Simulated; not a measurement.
# B6N12Li2Sr8, LDA: a self-consistent calculation at fixed positions

Program: an electronic-structure code (development build), plane waves with its own PAW datasets. The cell is a slab in vacuum. It was generated, and needn't be a real material.

## Input

Lengths are in Å, energies in eV and positions fractional. Keys for the starting density, mixing and convergence are left out.

```yaml
crystal:
  lattice:
    - [6.411146, 0.0, 0.0]
    - [-1.802814, -6.332647, 0.0]
    - [0.0, 0.0, 26.73884707]
  atoms:
    - { symbol: B, position: [0.808993, 0.353864, 0.35805199] }
    - { symbol: B, position: [0.308934, 0.903899, 0.56846124] }
    - { symbol: B, position: [0.054528, 0.12716, 0.46605727] }
    - { symbol: B, position: [0.548301, 0.653686, 0.67950637] }
    - { symbol: B, position: [0.312723, 0.839636, 0.36324973] }
    - { symbol: B, position: [0.790564, 0.385306, 0.57694932] }
    - { symbol: "N", position: [0.925373, 0.245307, 0.32160955] }
    - { symbol: "N", position: [0.396561, 0.787412, 0.53181353] }
    - { symbol: "N", position: [0.860486, 0.927534, 0.46435688] }
    - { symbol: "N", position: [0.331612, 0.486191, 0.6728909] }
    - { symbol: "N", position: [0.731615, 0.428304, 0.40044887] }
    - { symbol: "N", position: [0.204059, 0.993307, 0.60875502] }
    - { symbol: "N", position: [0.236449, 0.309564, 0.46594594] }
    - { symbol: "N", position: [0.711322, 0.838616, 0.67888535] }
    - { symbol: "N", position: [0.228325, 0.915546, 0.31788955] }
    - { symbol: "N", position: [0.71508, 0.480407, 0.53081504] }
    - { symbol: "N", position: [0.408443, 0.757502, 0.39848667] }
    - { symbol: "N", position: [0.889035, 0.317668, 0.608488] }
    - { symbol: Li, position: [0.571267, 0.608131, 0.46078995] }
    - { symbol: Li, position: [0.036031, 0.146971, 0.68211045] }
    - { symbol: Sr, position: [0.30095, 0.327546, 0.36015422] }
    - { symbol: Sr, position: [0.796198, 0.889945, 0.56938929] }
    - { symbol: Sr, position: [0.08386, 0.616363, 0.46544235] }
    - { symbol: Sr, position: [0.523829, 0.163498, 0.67144013] }
    - { symbol: Sr, position: [0.562757, 0.13836, 0.46660871] }
    - { symbol: Sr, position: [0.012937, 0.654193, 0.67341711] }
    - { symbol: Sr, position: [0.825951, 0.860965, 0.36272439] }
    - { symbol: Sr, position: [0.30014, 0.388842, 0.56725574] }
kpoints:
  mp_grid: { grid: [3, 3, 1], shift: [0.0, 0.5, 0.0] }
magnetization:
  spin_polarized: false
scf:
  occupations: { method: fermi_dirac }
  lower_state_search: "off"
hamiltonian:
  pseudopotentials: { kind: paw }
  xc: lda
efield:
  axis: 3
  dipole_correction: true
  amplitude: 0.168
basis:
  ecutwfc: 420
```

## Result

- Free energy: -33361.2649 eV per cell, -1191.4737 eV per atom (its zero depends on the PAW datasets)
- Energy extrapolated to zero smearing: -33361.1326 eV per cell
- Valence electrons: 164
- k-points at the start of the run: 5
- Spin: not polarised

Electrons near each atom are the smooth valence density's integral over a sphere (radii in Å: B 1.15, N 1.02, Li 1.40, Sr 1.40). The spheres may overlap, only waves up to 11 Å⁻¹ are summed, and the values aren't ionic charges.

| Atom | Electrons |
|---|---|
| B 1 | 3.71 |
| B 2 | 3.61 |
| B 3 | 3.51 |
| B 4 | 3.71 |
| B 5 | 4.09 |
| B 6 | 4.41 |
| N 7 | 4.71 |
| N 8 | 4.88 |
| N 9 | 4.78 |
| N 10 | 4.77 |
| N 11 | 4.95 |
| N 12 | 4.86 |
| N 13 | 4.94 |
| N 14 | 4.95 |
| N 15 | 4.70 |
| N 16 | 4.79 |
| N 17 | 5.03 |
| N 18 | 5.18 |
| Li 19 | 2.68 |
| Li 20 | 2.43 |
| Sr 21 | 8.01 |
| Sr 22 | 8.02 |
| Sr 23 | 8.08 |
| Sr 24 | 8.03 |
| Sr 25 | 8.07 |
| Sr 26 | 8.05 |
| Sr 27 | 8.01 |
| Sr 28 | 8.04 |

Long-wave Fourier components of the smooth valence density, as its integral over the cell times exp(-iG·r), in electrons:

| h k l | d, Å | Re | Im |
|---|---|---|---|
| 0 0 1 | 26.739 | -121 | 8.36 |
| 0 0 2 | 13.369 | 30.6 | -4.47 |
| 0 0 3 | 8.913 | 29.1 | -6.84 |
| 0 0 4 | 6.685 | -24.8 | 10.5 |
| 0 1 0 | 6.333 | -0.25 | -0.67 |
| 1 0 0 | 6.166 | 0.92 | -1.09 |
| 0 1 1 | 6.162 | -1.33 | -3.27 |
| 0 1 -1 | 6.162 | 4.74 | 4.37 |
| 1 0 1 | 6.008 | -1.74 | -3.98 |
| 1 0 -1 | 6.008 | 3.42 | 4.34 |
| 0 1 2 | 5.723 | -3.13 | 1.85 |
| 0 1 -2 | 5.723 | -5.13 | -1.59 |
| 1 0 2 | 5.599 | -2.92 | 3.18 |
| 1 0 -2 | 5.599 | -5.22 | -0.40 |

This state isn't known to be the ground state.
